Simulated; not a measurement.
# PdO6, PBE: a self-consistent calculation at fixed positions

Program: an electronic-structure code (development build), plane waves with its own PAW datasets. The system is an isolated atom, molecule or cluster in a periodic box.

## Input

Lengths are in Å, energies in eV and positions fractional. Keys for the starting density, mixing and convergence are left out.

```yaml
crystal:
  lattice:
    - [10.962334, 0.0, 0.0]
    - [0.0, 11.026726, 0.0]
    - [0.0, 0.0, 11.30608]
  atoms:
    - { symbol: Pd, position: [0.500530355, 0.500419629, 0.493585798] }
    - { symbol: O, position: [0.588578234, 0.355245173, 0.517549622] }
    - { symbol: O, position: [0.642668126, 0.590141568, 0.437205796] }
    - { symbol: O, position: [0.401118209, 0.644754827, 0.481347391] }
    - { symbol: O, position: [0.357331874, 0.417221563, 0.559428248] }
    - { symbol: O, position: [0.545062554, 0.55522422, 0.653532323] }
    - { symbol: O, position: [0.446402016, 0.449345131, 0.346467677] }
kpoints:
  mp_grid: { grid: [1, 1, 1], shift: [0.0, 0.0, 0.0] }
magnetization:
  spin_polarized: false
scf:
  occupations: { method: gaussian, width: 0.0467 }
  lower_state_search: "off"
hamiltonian:
  pseudopotentials: { kind: paw }
  xc: pbe
basis:
  ecutwfc: 420
```

## Result

- Free energy: -10350.0663 eV per cell, -1478.5809 eV per atom (its zero depends on the PAW datasets)
- Energy extrapolated to zero smearing: -10349.9970 eV per cell
- Valence electrons: 54
- k-points at the start of the run: 1
- Spin: not polarised

Electrons near each atom are the smooth valence density's integral over a sphere (radii in Å: Pd 1.40, O 0.95). The spheres may overlap, only waves up to 11 Å⁻¹ are summed, and the values aren't ionic charges.

| Atom | Electrons |
|---|---|
| Pd 1 | 18.26 |
| O 2 | 5.30 |
| O 3 | 5.26 |
| O 4 | 5.27 |
| O 5 | 5.25 |
| O 6 | 5.25 |
| O 7 | 5.33 |

Long-wave Fourier components of the smooth valence density, as its integral over the cell times exp(-iG·r), in electrons:

| h k l | d, Å | Re | Im |
|---|---|---|---|
| 0 0 1 | 11.306 | -46.3 | -0.81 |
| 0 1 0 | 11.027 | -45.4 | 0.45 |
| 1 0 0 | 10.962 | -45.3 | -0.58 |
| 0 1 1 | 7.894 | 38.8 | 0.43 |
| 0 1 -1 | 7.894 | 38.4 | -1.08 |
| 1 0 1 | 7.870 | 38.4 | 1.10 |
| 1 0 -1 | 7.870 | 38.9 | -0.18 |
| 1 1 0 | 7.774 | 37.8 | 0.35 |
| 1 -1 0 | 7.774 | 39.3 | 0.75 |
| 1 1 1 | 6.406 | -31.7 | -0.84 |
| 1 1 -1 | 6.406 | -33.6 | 0.18 |
| 1 -1 1 | 6.406 | -33.0 | -1.25 |
| 1 -1 -1 | 6.406 | -32.2 | 0.22 |
| 0 0 2 | 5.653 | 29.9 | 1.45 |

This state isn't known to be the ground state.
